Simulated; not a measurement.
# Ir6P6Ca3, PBE: a self-consistent calculation at fixed positions

Program: an electronic-structure code (development build), plane waves with its own PAW datasets. The cell is disordered. It was generated, and needn't be a real material.

## Input

Lengths are in Å, energies in eV and positions fractional. Keys for the starting density, mixing and convergence are left out.

```yaml
crystal:
  lattice:
    - [7.320372, -0.517768, -0.232771]
    - [-0.545693, 6.122322, -2.304602]
    - [-1.074023, 0.191726, 6.267599]
  atoms:
    - { symbol: Ir, position: [0.954316, 0.886377, 0.731415] }
    - { symbol: Ir, position: [0.354176, 0.733332, 0.229251] }
    - { symbol: Ir, position: [0.602982, 0.758554, 0.790271] }
    - { symbol: Ir, position: [0.993, 0.596836, 0.960433] }
    - { symbol: Ir, position: [0.449167, 0.413793, 0.391859] }
    - { symbol: Ir, position: [0.575448, 0.489057, 0.037988] }
    - { symbol: P, position: [0.212423, 0.3355, 0.015435] }
    - { symbol: P, position: [0.112168, 0.876152, 0.419845] }
    - { symbol: P, position: [0.490635, 0.100202, 0.072416] }
    - { symbol: P, position: [0.217387, 0.053564, 0.19226] }
    - { symbol: P, position: [0.94278, 0.163291, 0.077165] }
    - { symbol: P, position: [0.231098, 0.628703, 0.570048] }
    - { symbol: Ca, position: [0.473846, 0.106798, 0.641952] }
    - { symbol: Ca, position: [0.852622, 0.44912, 0.413377] }
    - { symbol: Ca, position: [0.755536, 0.94318, 0.308294] }
kpoints:
  mp_grid: { grid: [3, 3, 3], shift: [0.0, 0.0, 0.5] }
magnetization:
  spin_polarized: false
scf:
  occupations: { method: fermi_dirac }
  lower_state_search: "off"
hamiltonian:
  pseudopotentials: { kind: paw }
  xc: pbe
basis:
  ecutwfc: 420
```

## Result

- Free energy: -81593.5735 eV per cell, -5439.5716 eV per atom (its zero depends on the PAW datasets)
- Energy extrapolated to zero smearing: -81593.3604 eV per cell
- Valence electrons: 162
- k-points at the start of the run: 14
- Spin: not polarised

Electrons near each atom are the smooth valence density's integral over a sphere (radii in Å: Ir 1.40, P 1.39, Ca 1.40). The spheres may overlap, only waves up to 11 Å⁻¹ are summed, and the values aren't ionic charges.

| Atom | Electrons |
|---|---|
| Ir 1 | 15.93 |
| Ir 2 | 16.10 |
| Ir 3 | 15.74 |
| Ir 4 | 15.68 |
| Ir 5 | 16.10 |
| Ir 6 | 15.91 |
| P 7 | 4.76 |
| P 8 | 4.93 |
| P 9 | 4.68 |
| P 10 | 5.02 |
| P 11 | 4.72 |
| P 12 | 4.50 |
| Ca 13 | 8.70 |
| Ca 14 | 8.70 |
| Ca 15 | 8.72 |

Long-wave Fourier components of the smooth valence density, as the integral over the cell of the density times exp(-iG·r), in electrons:

| h k l | d, Å | Re | Im |
|---|---|---|---|
| 1 0 0 | 7.026 | -17.6 | 4.98 |
| 0 1 0 | 6.111 | -15.9 | 29.5 |
| 0 0 1 | 5.856 | 10.8 | -7.92 |
| 0 1 -1 | 5.210 | 0.86 | -6.80 |
| 1 0 -1 | 5.207 | 20.8 | -10.6 |
| 1 -1 0 | 5.191 | 16.1 | -7.27 |
| 1 1 -1 | 4.284 | 0.59 | 12.5 |
| 1 1 0 | 4.190 | 9.30 | 9.38 |
| 1 -1 1 | 4.092 | 6.69 | 9.57 |
| 1 0 1 | 4.018 | -8.83 | 17.8 |
| 1 -1 -1 | 3.705 | -6.53 | -8.99 |
| 0 1 1 | 3.651 | -22.7 | 22.3 |
| 2 0 0 | 3.513 | 32.9 | 10.3 |
| 2 0 -1 | 3.428 | -5.91 | -40.2 |

This state isn't known to be the ground state.
